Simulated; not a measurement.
# PtRuBr6, a composed functional: a self-consistent calculation at fixed positions

Program: an electronic-structure code (development build), plane waves with its own PAW datasets. The cell is a known structure type with other elements put in, then strained and with its atoms displaced. It was generated, and needn't be a real material.

## Input

Lengths are in Å, energies in eV and positions fractional. Keys for the starting density, mixing and convergence are left out.

```yaml
crystal:
  lattice:
    - [6.639921, 0.014459, 0.047111]
    - [-3.307439, 5.756156, -0.050429]
    - [0.035025, -3.870822, 6.101074]
  atoms:
    - { symbol: Pt, position: [0.963644, 0.966462, 0.9845] }
    - { symbol: Ru, position: [0.504777, 0.994568, 0.470044] }
    - { symbol: Br, position: [0.208852, 0.873759, 0.699368] }
    - { symbol: Br, position: [0.888349, 0.129145, 0.767992] }
    - { symbol: Br, position: [0.65285, 0.535974, 0.75981] }
    - { symbol: Br, position: [0.755927, 0.085667, 0.254898] }
    - { symbol: Br, position: [0.127733, 0.872052, 0.225244] }
    - { symbol: Br, position: [0.357021, 0.466321, 0.253477] }
kpoints:
  mp_grid: { grid: [2, 2, 2], shift: [0, 0, 0] }
magnetization:
  spin_polarized: false
scf:
  occupations: { method: fermi_dirac }
hamiltonian:
  pseudopotentials: { kind: paw }
  xc: { exchange: pbe, correlation: pbe, exx: { coeff: 0.171 } }
basis:
  ecutwfc: 420
```

## Result

The hybrid ran on the mesh above. Its free energy and density were then corrected to a 3×4×3 mesh, by adding the change that a PBE run showed between the two meshes.

- Free energy: -35107.5623 eV per cell, -4388.4453 eV per atom (its zero depends on the PAW datasets)
- Valence electrons: 76
- k-points at the start of the run: 8
- Spin: not polarised

Electrons near each atom are the smooth valence density's integral over a sphere (radii in Å: Pt 1.40, Ru 1.40, Br 1.40). The spheres may overlap, only waves up to 11 Å⁻¹ are summed, and the values aren't ionic charges.

| Atom | Electrons |
|---|---|
| Pt 1 | 17.15 |
| Ru 2 | 14.84 |
| Br 3 | 6.05 |
| Br 4 | 6.07 |
| Br 5 | 6.33 |
| Br 6 | 6.26 |
| Br 7 | 6.09 |
| Br 8 | 6.03 |

Long-wave Fourier components of the smooth valence density, as its integral over the cell times exp(-iG·r), in electrons:

| h k l | d, Å | Re | Im |
|---|---|---|---|
| 0 0 1 | 6.082 | 1.71 | -1.30 |
| 0 1 -1 | 5.511 | 2.24 | 3.84 |
| 1 0 0 | 5.509 | 4.26 | 3.73 |
| 1 -1 0 | 5.451 | 4.60 | 1.00 |
| 1 -1 1 | 4.897 | 33.1 | 4.22 |
| 1 0 -1 | 4.856 | 32.3 | -1.01 |
| 0 1 0 | 4.852 | 31.7 | 4.54 |
| 0 1 -2 | 3.593 | 16.4 | -1.58 |
| 1 0 1 | 3.591 | 18.9 | 8.03 |
| 1 -1 -1 | 3.543 | 19.6 | -3.41 |
| 1 1 -1 | 3.332 | 10.4 | 1.44 |
| 2 -1 0 | 3.320 | 11.5 | 1.67 |
| 1 -2 1 | 3.319 | 17.0 | 0.14 |
| 1 -1 2 | 3.104 | -3.56 | 0.05 |

This state isn't known to be the ground state.
